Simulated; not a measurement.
# Na4OI2, a composed functional: a self-consistent calculation at fixed positions

Program: an electronic-structure code (development build), plane waves with its own PAW datasets. The cell matches entry 9007749 of the Crystallography Open Database, at 0.991 times its volume per atom.

## Input

Lengths are in Å, energies in eV and positions fractional. Keys for the starting density, mixing and convergence are left out.

```yaml
crystal:
  lattice:
    - [0.0, 4.640615, 0.0]
    - [4.640615, 0.0, 0.0]
    - [2.320308, 2.320308, -7.945371]
  atoms:
    - { symbol: Na, position: [0.5, 0.0, 0.0] }
    - { symbol: Na, position: [0.0, 0.5, 0.0] }
    - { symbol: Na, position: [0.1429, 0.1429, 0.7142] }
    - { symbol: Na, position: [0.8571, 0.8571, 0.2858] }
    - { symbol: O, position: [0.0, 0.0, 0.0] }
    - { symbol: I, position: [0.3467, 0.3467, 0.3066] }
    - { symbol: I, position: [0.6533, 0.6533, 0.6934] }
kpoints:
  mp_grid: { grid: [4, 4, 3], shift: [0.5, 0.5, 0.5] }
magnetization:
  spin_polarized: false
scf:
  occupations: { method: fermi_dirac, width: 0.1231 }
  lower_state_search: "off"
hamiltonian:
  pseudopotentials: { kind: paw }
  xc: { exchange: r2scan, correlation: pbe }
basis:
  ecutwfc: 500
```

## Result

- Free energy: -21586.1164 eV per cell, -3083.7309 eV per atom (its zero depends on the PAW datasets)
- Energy extrapolated to zero smearing: -21586.1164 eV per cell
- Valence electrons: 76
- k-points at the start of the run: 16
- Spin: not polarised

Electrons near each atom are the smooth valence density's integral over a sphere (radii in Å: Na 1.40, O 0.95, I 1.40). The spheres may overlap, only waves up to 11 Å⁻¹ are summed, and the values aren't ionic charges.

| Atom | Electrons |
|---|---|
| Na 1 | 8.36 |
| Na 2 | 8.36 |
| Na 3 | 8.29 |
| Na 4 | 8.29 |
| O 5 | 5.64 |
| I 6 | 15.16 |
| I 7 | 15.16 |

Long-wave Fourier components of the smooth valence density, as its integral over the cell times exp(-iG·r), in electrons:

| h k l | d, Å | Re | Im |
|---|---|---|---|
| 0 0 1 | 7.945 | 8.24 | 0.00 |
| 0 1 1 | 4.455 | 0.04 | 0.00 |
| 1 0 1 | 4.455 | 0.04 | 0.00 |
| 0 1 0 | 4.455 | 0.04 | 0.00 |
| 1 0 0 | 4.455 | 0.04 | 0.00 |
| 0 0 2 | 3.973 | -11.8 | 0.00 |
| 0 1 2 | 3.490 | 14.7 | 0.00 |
| 0 1 -1 | 3.490 | 14.7 | 0.00 |
| 1 0 2 | 3.490 | 14.7 | 0.00 |
| 1 0 -1 | 3.490 | 14.7 | 0.00 |
| 1 1 1 | 3.281 | 26.8 | 0.00 |
| 1 -1 0 | 3.281 | 26.8 | 0.00 |
| 1 1 2 | 3.033 | -18.8 | 0.00 |
| 1 1 0 | 3.033 | -18.8 | 0.00 |

This state isn't known to be the ground state.
